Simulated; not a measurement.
# Be2C, PBE: a self-consistent calculation at fixed positions

Program: an electronic-structure code (development build), plane waves with its own PAW datasets. The cell matches entry 9009053 of the Crystallography Open Database, at 0.999 times its volume per atom.

## Input

Lengths are in Å, energies in eV and positions fractional. Keys for the starting density, mixing and convergence are left out.

```yaml
crystal:
  lattice:
    - [0.0, 2.164492, 2.164492]
    - [2.164492, 0.0, 2.164492]
    - [2.164492, 2.164492, 0.0]
  atoms:
    - { symbol: Be, position: [0.25, 0.25, 0.25] }
    - { symbol: Be, position: [0.75, 0.75, 0.75] }
    - { symbol: C, position: [0.0, 0.0, 0.0] }
kpoints:
  mp_grid: { grid: [7, 7, 7], shift: [0.0, 0.0, 0.0] }
magnetization:
  spin_polarized: false
scf:
  occupations: { method: fermi_dirac, width: 0.0184 }
  lower_state_search: "off"
hamiltonian:
  pseudopotentials: { kind: paw }
  xc: pbe
basis:
  ecutwfc: 420
```

## Result

- Free energy: -437.1707 eV per cell, -145.7236 eV per atom (its zero depends on the PAW datasets)
- Energy extrapolated to zero smearing: -437.1707 eV per cell
- Valence electrons: 8
- k-points at the start of the run: 20
- Spin: not polarised

Electrons near each atom are the smooth valence density's integral over a sphere (radii in Å: Be 1.31, C 1.06). The spheres may overlap, only waves up to 11 Å⁻¹ are summed, and the values aren't ionic charges.

| Atom | Electrons |
|---|---|
| Be 1 | 3.15 |
| Be 2 | 3.15 |
| C 3 | 4.17 |

Long-wave Fourier components of the smooth valence density, as its integral over the cell times exp(-iG·r), in electrons:

| h k l | d, Å | Re | Im |
|---|---|---|---|
| 0 0 1 | 2.499 | 2.00 | 0.00 |
| 0 1 0 | 2.499 | 2.00 | 0.00 |
| 1 0 0 | 2.499 | 2.00 | 0.00 |
| 1 1 1 | 2.499 | 2.00 | 0.00 |
| 0 1 1 | 2.164 | 1.16 | 0.00 |
| 1 0 1 | 2.164 | 1.16 | 0.00 |
| 1 1 0 | 2.164 | 1.16 | 0.00 |
| 0 1 -1 | 1.530 | 0.36 | 0.00 |
| 1 0 -1 | 1.530 | 0.36 | 0.00 |
| 1 1 2 | 1.530 | 0.36 | 0.00 |
| 1 2 1 | 1.530 | 0.36 | 0.00 |
| 1 -1 0 | 1.530 | 0.36 | 0.00 |
| 2 1 1 | 1.530 | 0.36 | 0.00 |
| 0 1 2 | 1.305 | 0.15 | 0.00 |

This state isn't known to be the ground state.
